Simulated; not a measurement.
# Ta6Al2C4Si, r2SCAN: a self-consistent calculation at fixed positions

Program: an electronic-structure code (development build), plane waves with its own PAW datasets. The cell is a crystal's, with a point defect. It was generated, and needn't be a real material.

## Input

Lengths are in Å, energies in eV and positions fractional. Keys for the starting density, mixing and convergence are left out.

```yaml
crystal:
  lattice:
    - [1.563057, 2.726038, -0.036896]
    - [-1.484262, 2.680545, -0.025882]
    - [-0.068212, -0.224457, 19.080308]
  atoms:
    - { symbol: Ta, position: [0.334948, 0.350955, 0.133834] }
    - { symbol: Ta, position: [0.647525, 0.665752, 0.633137] }
    - { symbol: Ta, position: [0.32735, 0.341721, 0.367416] }
    - { symbol: Ta, position: [0.687681, 0.660648, 0.865684] }
    - { symbol: Ta, position: [0.996941, 0.001114, 0.501105] }
    - { symbol: Ta, position: [0.984026, 0.031317, 0.000757] }
    - { symbol: Al, position: [0.007703, 0.98767, 0.751956] }
    - { symbol: Al, position: [0.985367, 0.016627, 0.251629] }
    - { symbol: C, position: [0.658956, 0.669509, 0.069712] }
    - { symbol: C, position: [0.34272, 0.334951, 0.574545] }
    - { symbol: C, position: [0.682831, 0.667951, 0.43143] }
    - { symbol: C, position: [0.333758, 0.340004, 0.925547] }
    - { symbol: Si, position: [0.306973, 0.322271, 0.721076] }
kpoints:
  mp_grid: { grid: [7, 7, 1], shift: [0.5, 0.0, 0.0] }
magnetization:
  spin_polarized: false
scf:
  occupations: { method: fermi_dirac, width: 0.1254 }
  lower_state_search: "off"
hamiltonian:
  pseudopotentials: { kind: paw }
  xc: r2scan
total_charge: -1
basis:
  ecutwfc: 500
```

## Result

- Free energy: -62370.7737 eV per cell, -4797.7518 eV per atom (its zero depends on the PAW datasets)
- Energy extrapolated to zero smearing: -62370.6560 eV per cell
- Valence electrons: 105
- k-points at the start of the run: 25
- Spin: not polarised

Electrons near each atom are the smooth valence density's integral over a sphere (radii in Å: Ta 1.40, Al 1.40, C 1.06, Si 1.40). The spheres may overlap, only waves up to 11 Å⁻¹ are summed, and the values aren't ionic charges.

| Atom | Electrons |
|---|---|
| Ta 1 | 11.60 |
| Ta 2 | 12.18 |
| Ta 3 | 11.61 |
| Ta 4 | 11.74 |
| Ta 5 | 11.69 |
| Ta 6 | 11.68 |
| Al 7 | 4.18 |
| Al 8 | 2.27 |
| C 9 | 4.23 |
| C 10 | 4.27 |
| C 11 | 4.22 |
| C 12 | 4.21 |
| Si 13 | 5.25 |

Long-wave Fourier components of the smooth valence density, as its integral over the cell times exp(-iG·r), in electrons:

| h k l | d, Å | Re | Im |
|---|---|---|---|
| 0 0 1 | 19.076 | -0.85 | 4.16 |
| 0 0 2 | 9.538 | 19.8 | -1.49 |
| 0 0 3 | 6.359 | 1.27 | -2.63 |
| 0 0 4 | 4.769 | -16.5 | 1.17 |
| 0 0 5 | 3.815 | -1.09 | 0.63 |
| 0 0 6 | 3.179 | 11.6 | -1.58 |
| 0 0 7 | 2.725 | 1.13 | -1.18 |
| 1 1 0 | 2.702 | -3.36 | 0.59 |
| 1 0 0 | 2.688 | -3.77 | -0.01 |
| 1 1 -1 | 2.684 | -11.2 | 0.56 |
| 1 0 -1 | 2.668 | 11.3 | 1.41 |
| 1 1 1 | 2.667 | 11.0 | -1.13 |
| 1 0 1 | 2.655 | -9.98 | 0.52 |
| 0 1 0 | 2.621 | -5.09 | -1.26 |

This state isn't known to be the ground state.
